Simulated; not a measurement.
# Ba4As4Zn2, PBE: a self-consistent calculation at fixed positions

Program: an electronic-structure code (development build), plane waves with its own PAW datasets. The cell matches entry 4315625 of the Crystallography Open Database, at 1.026 times its volume per atom.

## Input

Lengths are in Å, energies in eV and positions fractional. Keys for the starting density, mixing and convergence are left out.

```yaml
crystal:
  lattice:
    - [0.0, 0.0, 6.598194]
    - [6.75808, -3.46907, 3.299097]
    - [6.75808, 3.46907, -3.299097]
  atoms:
    - { symbol: Ba, position: [0.30525, 0.05533, 0.66583] }
    - { symbol: Ba, position: [0.69475, 0.94467, 0.33417] }
    - { symbol: Ba, position: [0.19475, 0.66583, 0.05533] }
    - { symbol: Ba, position: [0.80525, 0.33417, 0.94467] }
    - { symbol: As, position: [0.2974, 0.81087, 0.40567] }
    - { symbol: As, position: [0.7026, 0.18913, 0.59433] }
    - { symbol: As, position: [0.2026, 0.40567, 0.81087] }
    - { symbol: As, position: [0.7974, 0.59433, 0.18913] }
    - { symbol: Zn, position: [0.25, 0.5, 0.5] }
    - { symbol: Zn, position: [0.75, 0.5, 0.5] }
kpoints:
  mp_grid: { grid: [4, 3, 3], shift: [0.0, 0.0, 0.0] }
magnetization:
  spin_polarized: false
scf:
  occupations: { method: fermi_dirac, width: 0.01 }
  lower_state_search: "off"
hamiltonian:
  pseudopotentials: { kind: paw }
  xc: pbe
basis:
  ecutwfc: 420
```

## Result

- Free energy: -49870.5044 eV per cell, -4987.0504 eV per atom (its zero depends on the PAW datasets)
- Energy extrapolated to zero smearing: -49870.5044 eV per cell
- Valence electrons: 124
- k-points at the start of the run: 14
- Spin: not polarised

Electrons near each atom are the smooth valence density's integral over a sphere (radii in Å: Ba 1.40, As 1.40, Zn 1.40). The spheres may overlap, only waves up to 11 Å⁻¹ are summed, and the values aren't ionic charges.

| Atom | Electrons |
|---|---|
| Ba 1 | 7.37 |
| Ba 2 | 7.37 |
| Ba 3 | 7.37 |
| Ba 4 | 7.37 |
| As 5 | 14.08 |
| As 6 | 14.08 |
| As 7 | 14.08 |
| As 8 | 14.08 |
| Zn 9 | 11.28 |
| Zn 10 | 11.28 |

Long-wave Fourier components of the smooth valence density, as the integral over the cell of the density times exp(-iG·r), in electrons:

| h k l | d, Å | Re | Im |
|---|---|---|---|
| 0 1 1 | 6.758 | 28.1 | 0.00 |
| 0 0 1 | 6.172 | -27.7 | 0.00 |
| 0 1 0 | 6.172 | -27.7 | 0.00 |
| 1 0 -2 | 3.903 | -25.4 | 0.00 |
| 1 1 1 | 3.903 | -25.4 | 0.00 |
| 1 2 0 | 3.903 | 25.4 | 0.00 |
| 1 -1 -1 | 3.903 | 25.4 | 0.00 |
| 0 1 2 | 3.779 | -18.1 | 0.00 |
| 0 2 1 | 3.779 | -18.1 | 0.00 |
| 0 1 -1 | 3.469 | -32.0 | 0.00 |
| 0 2 2 | 3.379 | -37.6 | 0.00 |
| 2 1 -1 | 3.299 | 41.5 | 0.00 |
| 0 0 2 | 3.086 | 11.9 | 0.00 |
| 0 2 0 | 3.086 | 11.9 | 0.00 |

This state isn't known to be the ground state.
